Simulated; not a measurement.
# Sn2F8, PBE: a self-consistent calculation at fixed positions

Program: an electronic-structure code (development build), plane waves with its own PAW datasets. The cell is strained, with displaced atoms. It was generated, and needn't be a real material.

## Input

Lengths are in Å, energies in eV and positions fractional. Keys for the starting density, mixing and convergence are left out.

```yaml
crystal:
  lattice:
    - [-2.055223, 1.938568, 3.813693]
    - [4.03326, 0.007276, -0.043136]
    - [2.069775, 6.062515, -3.932312]
  atoms:
    - { symbol: Sn, position: [0.0169, 0.001359, 0.994727] }
    - { symbol: Sn, position: [0.506081, 0.010804, 0.502636] }
    - { symbol: F, position: [0.359491, 0.217944, 0.885147] }
    - { symbol: F, position: [0.879732, 0.258133, 0.388612] }
    - { symbol: F, position: [0.142648, 0.744698, 0.627499] }
    - { symbol: F, position: [0.641825, 0.752399, 0.129674] }
    - { symbol: F, position: [0.242759, 0.995507, 0.244387] }
    - { symbol: F, position: [0.753884, 0.009101, 0.747957] }
    - { symbol: F, position: [0.00255, 0.494703, 0.996904] }
    - { symbol: F, position: [0.478425, 0.519227, 0.50477] }
kpoints:
  mp_grid: { grid: [4, 5, 3], shift: [0.5, 0.0, 0.0] }
magnetization:
  spin_polarized: false
scf:
  occupations: { method: fermi_dirac }
  lower_state_search: "off"
hamiltonian:
  pseudopotentials: { kind: paw }
  xc: pbe
basis:
  ecutwfc: 420
```

## Result

- Free energy: -18515.4097 eV per cell, -1851.5410 eV per atom (its zero depends on the PAW datasets)
- Energy extrapolated to zero smearing: -18515.4097 eV per cell
- Valence electrons: 84
- k-points at the start of the run: 30
- Spin: not polarised

Electrons near each atom are the smooth valence density's integral over a sphere (radii in Å: Sn 1.40, F 0.96). The spheres may overlap, only waves up to 11 Å⁻¹ are summed, and the values aren't ionic charges.

| Atom | Electrons |
|---|---|
| Sn 1 | 13.33 |
| Sn 2 | 13.05 |
| F 3 | 6.85 |
| F 4 | 6.74 |
| F 5 | 6.75 |
| F 6 | 6.70 |
| F 7 | 6.79 |
| F 8 | 6.80 |
| F 9 | 6.79 |
| F 10 | 6.79 |

Long-wave Fourier components of the smooth valence density, as its integral over the cell times exp(-iG·r), in electrons:

| h k l | d, Å | Re | Im |
|---|---|---|---|
| 0 0 1 | 7.175 | 0.00 | 0.95 |
| 1 0 0 | 4.239 | 1.01 | -2.15 |
| 1 0 -1 | 3.820 | 18.4 | -1.15 |
| 1 -1 -1 | 3.599 | 19.8 | -2.04 |
| 0 0 2 | 3.587 | 19.3 | -0.56 |
| 0 1 0 | 3.535 | 18.7 | -0.18 |
| 1 -1 0 | 3.505 | -1.05 | 0.41 |
| 1 0 1 | 3.500 | 18.9 | -0.97 |
| 0 1 1 | 3.483 | 2.00 | 0.64 |
| 1 -1 -2 | 2.989 | -1.09 | 0.69 |
| 0 1 -1 | 2.930 | 0.78 | -1.10 |
| 1 0 -2 | 2.884 | -0.29 | -3.12 |
| 0 1 2 | 2.844 | 15.3 | -1.27 |
| 1 -1 1 | 2.835 | 15.3 | -4.67 |

This state isn't known to be the ground state.
